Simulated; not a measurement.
# F6AgSnTi, PBE +U: a self-consistent calculation at fixed positions

Program: an electronic-structure code (development build), plane waves with its own PAW datasets. The cell is a crystal's, with a point defect. It was generated, and needn't be a real material.

## Input

Lengths are in Å, energies in eV and positions fractional. Keys for the starting density, mixing and convergence are left out.

```yaml
crystal:
  lattice:
    - [5.534457, 0.059363, 0.04595]
    - [-2.637126, 4.906496, -0.028932]
    - [0.085273, -2.949547, 5.264879]
  atoms:
    - { symbol: F, position: [0.246338, 0.835459, 0.72981], spin: 0.0 }
    - { symbol: F, position: [0.741777, 0.144496, 0.258928], spin: 0.0 }
    - { symbol: F, position: [0.577747, 0.455075, 0.717546], spin: 0.0 }
    - { symbol: F, position: [0.4189, 0.572448, 0.285219], spin: 0.0 }
    - { symbol: F, position: [0.871166, 0.104336, 0.716455], spin: 0.0 }
    - { symbol: F, position: [0.144423, 0.882091, 0.268853], spin: 0.0 }
    - { symbol: Ag, position: [0.00164, 0.00077, 0.011106], spin: 0.0 }
    - { symbol: Sn, position: [0.478148, 0.989779, 0.495217], spin: 0.0 }
    - { symbol: Ti, position: [0.792987, 0.561948, 0.351698], spin: 1.0 }
kpoints:
  mp_grid: { grid: [4, 4, 4], shift: [0.0, 0.5, 0.5] }
magnetization:
  spin_polarized: true
scf:
  occupations: { method: cold, width: 0.102 }
  lower_state_search: "off"
hamiltonian:
  pseudopotentials: { kind: paw }
  xc: pbe
  hubbard:
    projectors: all-electron-ortho-atomic
    sites: [{ species: Ti, l: d, u_eff: 2.72 }]
total_charge: 1
basis:
  ecutwfc: 420
```

## Result

- Free energy: -20970.4118 eV per cell, -2330.0458 eV per atom (its zero depends on the PAW datasets)
- Energy extrapolated to zero smearing: -20970.4147 eV per cell
- Valence electrons: 86
- k-points at the start of the run: 32
- Spin: collinear
- Total spin moment of the cell: about 2.0 μB

Electrons near each atom are the smooth valence density's integral over a sphere (radii in Å: F 0.96, Ag 1.40, Sn 1.40, Ti 1.40). The spheres may overlap, only waves up to 11 Å⁻¹ are summed, and the values aren't ionic charges. The spin moments are the program's own, from other spheres that don't overlap.

| Atom | Electrons | Spin moment, μB |
|---|---|---|
| F 1 | 6.64 | 0.01 |
| F 2 | 6.71 | 0.01 |
| F 3 | 6.62 | 0.00 |
| F 4 | 6.72 | 0.01 |
| F 5 | 6.61 | 0.00 |
| F 6 | 6.73 | 0.01 |
| Ag 7 | 17.84 | 0.00 |
| Sn 8 | 12.35 | 0.01 |
| Ti 9 | 10.59 | 1.32 |

Eigenvalues of the Hubbard occupation matrices (spin up; spin down):

- Ti 9 3d: 0.04 0.07 0.08 0.94 1.00; 0.03 0.03 0.04 0.06 0.07

Long-wave Fourier components of the smooth valence density, as its integral over the cell times exp(-iG·r), in electrons:

| h k l | d, Å | Re | Im |
|---|---|---|---|
| 0 0 1 | 5.260 | -6.54 | -9.08 |
| 1 0 0 | 4.763 | 4.81 | 6.75 |
| 0 1 -1 | 4.619 | 5.69 | -7.69 |
| 1 -1 0 | 4.545 | 4.19 | -8.71 |
| 0 1 0 | 4.301 | 22.0 | 5.79 |
| 1 -1 1 | 4.076 | 20.1 | 5.50 |
| 1 0 -1 | 4.040 | 20.1 | -1.85 |
| 1 0 1 | 3.175 | 24.4 | -4.84 |
| 1 -1 -1 | 3.030 | 22.0 | 4.09 |
| 0 1 -2 | 2.989 | 22.7 | 7.03 |
| 1 1 -1 | 2.866 | 16.4 | 1.72 |
| 1 -2 1 | 2.781 | 7.61 | -2.16 |
| 2 -1 0 | 2.763 | 10.6 | 1.07 |
| 0 1 1 | 2.736 | 12.2 | 1.00 |

This state isn't known to be the ground state.
